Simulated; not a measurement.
# N2AgO2C2, r2SCAN: a self-consistent calculation at fixed positions

Program: an electronic-structure code (development build), plane waves with its own PAW datasets. The cell is a crystal's, with a point defect. It was generated, and needn't be a real material.

## Input

Lengths are in Å, energies in eV and positions fractional. Keys for the starting density, mixing and convergence are left out.

```yaml
crystal:
  lattice:
    - [5.712974, -0.129072, 0.184444]
    - [-0.150273, 6.45608, 0.003467]
    - [0.115122, 0.001858, 3.400452]
  atoms:
    - { symbol: "N", position: [0.791261, 0.256197, 0.228721] }
    - { symbol: "N", position: [0.216272, 0.760907, 0.788575] }
    - { symbol: Ag, position: [0.993047, 0.484957, 0.009865] }
    - { symbol: O, position: [0.380071, 0.241233, 0.45805] }
    - { symbol: O, position: [0.625363, 0.741809, 0.55749] }
    - { symbol: C, position: [0.572849, 0.249413, 0.336643] }
    - { symbol: C, position: [0.403975, 0.74857, 0.683961] }
kpoints:
  mp_grid: { grid: [3, 3, 5], shift: [0.0, 0.5, 0.0] }
magnetization:
  spin_polarized: false
scf:
  occupations: { method: fermi_dirac }
  lower_state_search: "off"
hamiltonian:
  pseudopotentials: { kind: paw }
  xc: r2scan
basis:
  ecutwfc: 500
```

## Result

- Free energy: -10008.1092 eV per cell, -1429.7299 eV per atom (its zero depends on the PAW datasets)
- Energy extrapolated to zero smearing: -10008.0308 eV per cell
- Valence electrons: 49
- k-points at the start of the run: 23
- Spin: not polarised

Electrons near each atom are the smooth valence density's integral over a sphere (radii in Å: N 1.02, Ag 1.40, O 0.95, C 1.06). The spheres may overlap, only waves up to 11 Å⁻¹ are summed, and the values aren't ionic charges.

| Atom | Electrons |
|---|---|
| N 1 | 5.18 |
| N 2 | 5.47 |
| Ag 3 | 17.98 |
| O 4 | 6.03 |
| O 5 | 5.75 |
| C 6 | 5.50 |
| C 7 | 5.40 |

Long-wave Fourier components of the smooth valence density, as its integral over the cell times exp(-iG·r), in electrons:

| h k l | d, Å | Re | Im |
|---|---|---|---|
| 0 1 0 | 6.451 | -16.7 | -1.50 |
| 1 0 0 | 5.699 | 5.35 | 0.47 |
| 1 -1 0 | 4.372 | -18.9 | -0.11 |
| 1 1 0 | 4.177 | -11.1 | -2.82 |
| 0 0 1 | 3.395 | 3.83 | -0.27 |
| 0 2 0 | 3.225 | -7.83 | 2.25 |
| 0 1 1 | 3.009 | -25.6 | 0.53 |
| 1 0 1 | 3.005 | 27.0 | -1.00 |
| 0 1 -1 | 3.000 | 0.68 | -1.41 |
| 1 -2 0 | 2.864 | 19.9 | -2.40 |
| 2 0 0 | 2.849 | 8.21 | 1.61 |
| 1 0 -1 | 2.835 | 13.5 | 1.32 |
| 1 2 0 | 2.753 | 19.3 | 3.82 |
| 1 -1 1 | 2.747 | -20.6 | 2.12 |

This state isn't known to be the ground state.
